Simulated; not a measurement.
# SnBr2La2, PBE: a self-consistent calculation at fixed positions

Program: an electronic-structure code (development build), plane waves with its own PAW datasets. The cell is a known structure type with other elements put in, then strained and with its atoms displaced. It was generated, and needn't be a real material.

## Input

Lengths are in Å, energies in eV and positions fractional. Keys for the starting density, mixing and convergence are left out.

```yaml
crystal:
  lattice:
    - [4.344301, 0.015159, 0.000236]
    - [-2.159022, 3.699513, -0.056483]
    - [0.000576, -0.158917, 10.530309]
  atoms:
    - { symbol: Sn, position: [0.978947, 0.009084, 0.496148] }
    - { symbol: Br, position: [0.3454, 0.655023, 0.854818] }
    - { symbol: Br, position: [0.677583, 0.337797, 0.166171] }
    - { symbol: La, position: [0.338879, 0.636742, 0.347405] }
    - { symbol: La, position: [0.657628, 0.328669, 0.638754] }
kpoints:
  mp_grid: { grid: [5, 5, 2], shift: [0.5, 0.5, 0.0] }
magnetization:
  spin_polarized: false
scf:
  occupations: { method: fermi_dirac }
  lower_state_search: "off"
hamiltonian:
  pseudopotentials: { kind: paw }
  xc: pbe
basis:
  ecutwfc: 420
```

## Result

- Free energy: -24095.8878 eV per cell, -4819.1776 eV per atom (its zero depends on the PAW datasets)
- Energy extrapolated to zero smearing: -24095.8766 eV per cell
- Valence electrons: 50
- k-points at the start of the run: 26
- Spin: not polarised

Electrons near each atom are the smooth valence density's integral over a sphere (radii in Å: Sn 1.40, Br 1.40, La 1.40). The spheres may overlap, only waves up to 11 Å⁻¹ are summed, and the values aren't ionic charges.

| Atom | Electrons |
|---|---|
| Sn 1 | 12.83 |
| Br 2 | 6.01 |
| Br 3 | 6.07 |
| La 4 | 8.30 |
| La 5 | 8.27 |

Long-wave Fourier components of the smooth valence density, as its integral over the cell times exp(-iG·r), in electrons:

| h k l | d, Å | Re | Im |
|---|---|---|---|
| 0 0 1 | 10.527 | -18.1 | -1.30 |
| 0 0 2 | 5.263 | 3.97 | 0.86 |
| 1 0 0 | 3.759 | -0.25 | 1.52 |
| 1 -1 0 | 3.736 | 1.81 | 2.67 |
| 0 1 0 | 3.706 | -0.71 | -1.33 |
| 1 0 -1 | 3.558 | -6.62 | -1.31 |
| 1 -1 1 | 3.538 | -6.64 | -1.38 |
| 0 1 -1 | 3.529 | -9.45 | 0.84 |
| 1 0 1 | 3.524 | -9.36 | -2.11 |
| 0 0 3 | 3.509 | -7.21 | 2.00 |
| 1 -1 -1 | 3.504 | -10.4 | -1.03 |
| 0 1 1 | 3.463 | -6.64 | 2.15 |
| 1 0 -2 | 3.081 | -0.86 | 0.92 |
| 0 1 -2 | 3.074 | 22.1 | 0.16 |

This state isn't known to be the ground state.
